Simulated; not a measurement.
# Cu2C2O6, PBEsol with on-site exact exchange: a self-consistent calculation at fixed positions

Program: an electronic-structure code (development build), plane waves with its own PAW datasets. The cell is a known structure type with other elements put in, at an estimated volume. It was generated, and needn't be a real material.

## Input

Lengths are in Å, energies in eV and positions fractional. Keys for the starting density, mixing and convergence are left out.

```yaml
crystal:
  lattice:
    - [2.2328972, 3.86749116, 0.0]
    - [-2.2328972, 3.86749116, 0.0]
    - [0.0, -2.57832744, 4.30343702]
  symmetry: { detect: false, time_reversal: true }
  atoms:
    - { symbol: Cu, position: [0.0, 0.0, 0.0], spin: 1.0 }
    - { symbol: Cu, position: [0.5, 0.5, 0.5], spin: 1.0 }
    - { symbol: C, position: [0.25, 0.25, 0.75] }
    - { symbol: C, position: [0.75, 0.75, 0.25] }
    - { symbol: O, position: [0.539, 0.961, 0.75] }
    - { symbol: O, position: [0.25, 0.539, 0.75] }
    - { symbol: O, position: [0.961, 0.25, 0.75] }
    - { symbol: O, position: [0.461, 0.039, 0.25] }
    - { symbol: O, position: [0.75, 0.461, 0.25] }
    - { symbol: O, position: [0.039, 0.75, 0.25] }
kpoints:
  mp_grid: { grid: [5, 5, 4], shift: [0.5, 0.5, 0.5] }
magnetization:
  spin_polarized: true
scf:
  occupations: { method: fermi_dirac }
  lower_state_search: standard
hamiltonian:
  pseudopotentials: { kind: paw }
  xc: pbesol
  hubbard:
    projectors: all-electron-ortho-atomic
    sites: [{ species: Cu, l: d, exx: { coeff: 0.29 } }]
basis:
  ecutwfc: 420
```

## Result

- Free energy: -17005.1962 eV per cell, -1700.5196 eV per atom (its zero depends on the PAW datasets)
- Energy extrapolated to zero smearing: -17005.1962 eV per cell
- Valence electrons: 82
- k-points at the start of the run: 50
- Spin: collinear
- Total spin moment of the cell: about 2.0 μB

Electrons near each atom are the smooth valence density's integral over a sphere (radii in Å: Cu 1.40, C 1.06, O 0.95). The spheres may overlap, only waves up to 11 Å⁻¹ are summed, and the values aren't ionic charges. The spin moments are the program's own, from other spheres that don't overlap.

| Atom | Electrons | Spin moment, μB |
|---|---|---|
| Cu 1 | 19.74 | 0.81 |
| Cu 2 | 19.74 | 0.81 |
| C 3 | 5.94 | 0.00 |
| C 4 | 5.94 | 0.00 |
| O 5 | 6.05 | 0.03 |
| O 6 | 6.05 | 0.03 |
| O 7 | 6.04 | 0.05 |
| O 8 | 6.05 | 0.03 |
| O 9 | 6.05 | 0.03 |
| O 10 | 6.04 | 0.05 |

Long-wave Fourier components of the smooth valence density, as the integral over the cell of the density times exp(-iG·r), in electrons:

| h k l | d, Å | Re | Im |
|---|---|---|---|
| 0 1 -1 | 3.318 | 20.7 | 0.00 |
| 1 0 -1 | 3.318 | 20.7 | 0.00 |
| 1 1 0 | 3.318 | 20.7 | 0.00 |
| 0 1 1 | 2.478 | 33.1 | 0.00 |
| 1 0 1 | 2.478 | 33.3 | 0.00 |
| 1 1 -2 | 2.478 | 33.3 | 0.00 |
| 1 -1 0 | 2.233 | 17.6 | 0.00 |
| 1 2 -1 | 2.233 | 17.6 | 0.00 |
| 2 1 -1 | 2.233 | 17.8 | 0.00 |
| 0 0 2 | 2.152 | 1.36 | 0.00 |
| 1 0 -2 | 2.147 | -0.06 | 0.00 |
| 1 1 1 | 2.147 | 0.06 | 0.00 |
| 1 -1 1 | 1.982 | -14.5 | 0.00 |
| 1 -1 -1 | 1.982 | 14.4 | 0.00 |

This state isn't known to be the ground state.
